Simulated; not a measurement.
# Cd2Pr, PBE: a self-consistent calculation at fixed positions

Program: an electronic-structure code (development build), plane waves with its own PAW datasets. The cell is strained, with displaced atoms. It was generated, and needn't be a real material.

## Input

Lengths are in Å, energies in eV and positions fractional. Keys for the starting density, mixing and convergence are left out.

```yaml
crystal:
  lattice:
    - [4.959671, -0.086717, 0.003776]
    - [-2.554935, 4.382643, 0.070253]
    - [0.002579, 0.056905, 3.391266]
  atoms:
    - { symbol: Cd, position: [0.320075, 0.660292, 0.458917] }
    - { symbol: Cd, position: [0.677971, 0.336868, 0.553831] }
    - { symbol: Pr, position: [0.987034, 0.954261, 0.978504] }
kpoints:
  mp_grid: { grid: [4, 4, 5], shift: [0.5, 0.5, 0.0] }
magnetization:
  spin_polarized: true
scf:
  occupations: { method: fermi_dirac }
hamiltonian:
  pseudopotentials: { kind: paw }
  xc: pbe
basis:
  ecutwfc: 420
```

## Result

- Free energy: -23444.2755 eV per cell, -7814.7585 eV per atom (its zero depends on the PAW datasets)
- Energy extrapolated to zero smearing: -23444.1745 eV per cell
- Valence electrons: 53
- k-points at the start of the run: 40
- Spin: collinear
- Total spin moment of the cell: about 2.5 μB

Electrons near each atom are the smooth valence density's integral over a sphere (radii in Å: Cd 1.40, Pr 1.40). The spheres may overlap, only waves up to 11 Å⁻¹ are summed, and the values aren't ionic charges. The spin moments are the program's own, from other spheres that don't overlap.

| Atom | Electrons | Spin moment, μB |
|---|---|---|
| Cd 1 | 18.86 | 0.01 |
| Cd 2 | 18.87 | 0.01 |
| Pr 3 | 10.50 | 2.27 |

Long-wave Fourier components of the smooth valence density, as its integral over the cell times exp(-iG·r), in electrons:

| h k l | d, Å | Re | Im |
|---|---|---|---|
| 1 -1 0 | 4.370 | -9.40 | -1.70 |
| 0 1 0 | 4.335 | -9.16 | 2.25 |
| 1 0 0 | 4.240 | -5.78 | 0.59 |
| 0 0 1 | 3.390 | -21.3 | 2.00 |
| 0 1 1 | 2.715 | 23.2 | 1.36 |
| 1 -1 -1 | 2.698 | 11.1 | -1.34 |
| 1 0 1 | 2.672 | 8.21 | 0.88 |
| 1 -1 1 | 2.659 | 23.4 | -1.11 |
| 0 1 -1 | 2.628 | 10.7 | 0.97 |
| 1 0 -1 | 2.624 | 21.0 | 0.51 |
| 1 -2 0 | 2.536 | 27.3 | -2.31 |
| 2 -1 0 | 2.479 | 27.0 | -0.44 |
| 1 1 0 | 2.460 | 26.5 | 1.81 |
| 2 -2 0 | 2.185 | -5.58 | -1.23 |

This state isn't known to be the ground state. An open f shell has many self-consistent states, and a run often ends in a higher one.
